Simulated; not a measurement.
# Rb2F6V2, r2SCAN: a self-consistent calculation at fixed positions

Program: an electronic-structure code (development build), plane waves with its own PAW datasets. The cell is strained, with displaced atoms. It was generated, and needn't be a real material.

## Input

Lengths are in Å, energies in eV and positions fractional. Keys for the starting density, mixing and convergence are left out.

```yaml
crystal:
  lattice:
    - [8.366544, 0.081809, -0.073148]
    - [0.040905, 4.144108, 0.026986]
    - [-0.036574, 0.026986, 4.278079]
  atoms:
    - { symbol: Rb, position: [0.002225, 0.98761, 0.00162] }
    - { symbol: Rb, position: [0.496884, 0.002452, 0.996964] }
    - { symbol: F, position: [0.252903, 0.502568, 0.00618] }
    - { symbol: F, position: [0.755118, 0.493574, 0.993832] }
    - { symbol: F, position: [0.004153, 0.491077, 0.504832] }
    - { symbol: F, position: [0.504432, 0.482852, 0.503229] }
    - { symbol: F, position: [0.256656, 0.998974, 0.506877] }
    - { symbol: F, position: [0.753821, 0.993484, 0.498978] }
    - { symbol: V, position: [0.256946, 0.509225, 0.489276] }
    - { symbol: V, position: [0.752822, 0.500099, 0.489768] }
kpoints:
  mp_grid: { grid: [2, 4, 4], shift: [0.0, 0.0, 0.0] }
magnetization:
  spin_polarized: false
scf:
  occupations: { method: fermi_dirac }
  lower_state_search: "off"
hamiltonian:
  pseudopotentials: { kind: paw }
  xc: r2scan
basis:
  ecutwfc: 500
```

## Result

- Free energy: -17257.1934 eV per cell, -1725.7193 eV per atom (its zero depends on the PAW datasets)
- Energy extrapolated to zero smearing: -17256.9514 eV per cell
- Valence electrons: 86
- k-points at the start of the run: 20
- Spin: not polarised

Electrons near each atom are the smooth valence density's integral over a sphere (radii in Å: Rb 1.40, F 0.96, V 1.40). The spheres may overlap, only waves up to 11 Å⁻¹ are summed, and the values aren't ionic charges.

| Atom | Electrons |
|---|---|
| Rb 1 | 7.48 |
| Rb 2 | 7.48 |
| F 3 | 6.74 |
| F 4 | 6.74 |
| F 5 | 6.74 |
| F 6 | 6.75 |
| F 7 | 6.75 |
| F 8 | 6.75 |
| V 9 | 12.19 |
| V 10 | 12.17 |

Long-wave Fourier components of the smooth valence density, as its integral over the cell times exp(-iG·r), in electrons:

| h k l | d, Å | Re | Im |
|---|---|---|---|
| 1 0 0 | 8.364 | -0.33 | -0.24 |
| 0 0 1 | 4.277 | -20.9 | -0.73 |
| 2 0 0 | 4.182 | -20.8 | 2.07 |
| 0 1 0 | 4.143 | -20.8 | 0.07 |
| 1 0 -1 | 3.836 | 0.64 | -0.13 |
| 1 0 1 | 3.782 | 0.24 | -0.28 |
| 1 1 0 | 3.742 | 0.70 | 0.57 |
| 1 -1 0 | 3.684 | -0.68 | -0.97 |
| 2 0 -1 | 3.017 | 14.0 | -1.78 |
| 0 1 1 | 2.996 | 14.0 | 1.34 |
| 2 1 0 | 2.973 | 13.8 | -1.48 |
| 2 0 1 | 2.965 | 13.8 | 0.67 |
| 0 1 -1 | 2.957 | 13.6 | -0.79 |
| 2 -1 0 | 2.915 | 13.6 | 1.04 |

This state isn't known to be the ground state.
